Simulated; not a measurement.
# Mg2Rb2Tl2, HSE06: a self-consistent calculation at fixed positions

Program: an electronic-structure code (development build), plane waves with its own PAW datasets. The cell is a known structure type with other elements put in, then strained and with its atoms displaced. It was generated, and needn't be a real material.

## Input

Lengths are in Å, energies in eV and positions fractional. Keys for the starting density, mixing and convergence are left out.

```yaml
crystal:
  lattice:
    - [5.245804, 0.001141, 0.028156]
    - [0.001141, 5.205468, -0.025259]
    - [0.04623, -0.041474, 8.33658]
  atoms:
    - { symbol: Mg, position: [0.022404, 0.013194, 0.984514] }
    - { symbol: Mg, position: [0.512216, 0.52401, 0.975805] }
    - { symbol: Rb, position: [0.526878, 0.06246, 0.617838] }
    - { symbol: Rb, position: [0.01211, 0.508724, 0.392534] }
    - { symbol: Tl, position: [0.502763, 0.996473, 0.227501] }
    - { symbol: Tl, position: [0.004241, 0.468837, 0.762072] }
kpoints:
  mp_grid: { grid: [2, 2, 1], shift: [0, 0, 0] }
magnetization:
  spin_polarized: false
scf:
  occupations: { method: gaussian, width: 0.1967 }
hamiltonian:
  pseudopotentials: { kind: paw }
  xc: hse06
basis:
  ecutwfc: 420
```

## Result

The hybrid ran on the mesh above. Its free energy and density were then corrected to a 4×4×2 mesh, by adding the change that a PBE run showed between the two meshes.

- Free energy: -33282.3590 eV per cell, -5547.0598 eV per atom (its zero depends on the PAW datasets)
- Valence electrons: 64
- k-points at the start of the run: 4
- Spin: not polarised

Electrons near each atom are the smooth valence density's integral over a sphere (radii in Å: Mg 1.40, Rb 1.40, Tl 1.40). The spheres may overlap, only waves up to 11 Å⁻¹ are summed, and the values aren't ionic charges.

| Atom | Electrons |
|---|---|
| Mg 1 | 8.71 |
| Mg 2 | 8.71 |
| Rb 3 | 7.48 |
| Rb 4 | 7.49 |
| Tl 5 | 11.25 |
| Tl 6 | 11.32 |

Long-wave Fourier components of the smooth valence density, as its integral over the cell times exp(-iG·r), in electrons:

| h k l | d, Å | Re | Im |
|---|---|---|---|
| 0 0 1 | 8.336 | 9.25 | 2.83 |
| 1 0 0 | 5.246 | 0.03 | -0.04 |
| 0 1 0 | 5.205 | -0.25 | -3.37 |
| 1 0 1 | 4.462 | -1.45 | 9.88 |
| 0 1 -1 | 4.435 | -2.37 | 13.5 |
| 1 0 -1 | 4.418 | -0.38 | -11.6 |
| 0 1 1 | 4.396 | 4.98 | -9.77 |
| 0 0 2 | 4.168 | -0.75 | 2.64 |
| 1 1 0 | 3.696 | -11.3 | -1.44 |
| 1 -1 0 | 3.694 | -11.5 | 1.26 |
| 1 -1 1 | 3.396 | 19.5 | 2.83 |
| 1 1 1 | 3.380 | 19.7 | -3.67 |
| 1 1 -1 | 3.378 | 19.0 | -7.85 |
| 1 -1 -1 | 3.359 | 20.8 | -0.84 |

This state isn't known to be the ground state.
